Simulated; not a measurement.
# Re2Ga2GeSi, r2SCAN: a self-consistent calculation at fixed positions

Program: an electronic-structure code (development build), plane waves with its own PAW datasets. The cell is a crystal's, with a point defect. It was generated, and needn't be a real material.

## Input

Lengths are in Å, energies in eV and positions fractional. Keys for the starting density, mixing and convergence are left out.

```yaml
crystal:
  lattice:
    - [3.108201, -0.047194, 0.109805]
    - [-0.047194, 3.226903, 0.067494]
    - [0.276866, 0.170182, 8.254789]
  atoms:
    - { symbol: Re, position: [0.735747, 0.772645, 0.728335] }
    - { symbol: Re, position: [0.204039, 0.239698, 0.242652] }
    - { symbol: Ga, position: [0.244094, 0.234193, 0.925174] }
    - { symbol: Ga, position: [0.758224, 0.711037, 0.068337] }
    - { symbol: Ge, position: [0.741781, 0.752388, 0.42858] }
    - { symbol: Si, position: [0.202401, 0.284349, 0.603116] }
kpoints:
  mp_grid: { grid: [6, 6, 3], shift: [0.5, 0.0, 0.5] }
magnetization:
  spin_polarized: false
scf:
  occupations: { method: fermi_dirac, width: 0.0463 }
  lower_state_search: "off"
hamiltonian:
  pseudopotentials: { kind: paw }
  xc: r2scan
basis:
  ecutwfc: 500
```

## Result

- Free energy: -34283.7241 eV per cell, -5713.9540 eV per atom (its zero depends on the PAW datasets)
- Energy extrapolated to zero smearing: -34283.7215 eV per cell
- Valence electrons: 74
- k-points at the start of the run: 54
- Spin: not polarised

Electrons near each atom are the smooth valence density's integral over a sphere (radii in Å: Re 1.40, Ga 1.40, Ge 1.40, Si 1.40). The spheres may overlap, only waves up to 11 Å⁻¹ are summed, and the values aren't ionic charges.

| Atom | Electrons |
|---|---|
| Re 1 | 14.07 |
| Re 2 | 13.77 |
| Ga 3 | 12.56 |
| Ga 4 | 12.65 |
| Ge 5 | 13.42 |
| Si 6 | 4.10 |

Long-wave Fourier components of the smooth valence density, as its integral over the cell times exp(-iG·r), in electrons:

| h k l | d, Å | Re | Im |
|---|---|---|---|
| 0 0 1 | 8.234 | 6.27 | -3.36 |
| 0 0 2 | 4.117 | -0.51 | 3.38 |
| 0 1 0 | 3.224 | 0.38 | 8.53 |
| 1 0 0 | 3.102 | 2.41 | 9.10 |
| 0 1 1 | 3.047 | -5.27 | -7.72 |
| 1 0 1 | 2.972 | -2.20 | -11.9 |
| 0 1 -1 | 2.959 | 2.37 | -11.1 |
| 1 0 -1 | 2.838 | 3.97 | -6.45 |
| 0 0 3 | 2.745 | 4.07 | -7.45 |
| 0 1 2 | 2.593 | 4.35 | 8.15 |
| 1 0 2 | 2.565 | 5.64 | 5.13 |
| 0 1 -2 | 2.487 | -8.52 | 3.77 |
| 1 0 -2 | 2.398 | -7.62 | 6.13 |
| 1 -1 0 | 2.272 | 34.3 | 0.56 |

This state isn't known to be the ground state.
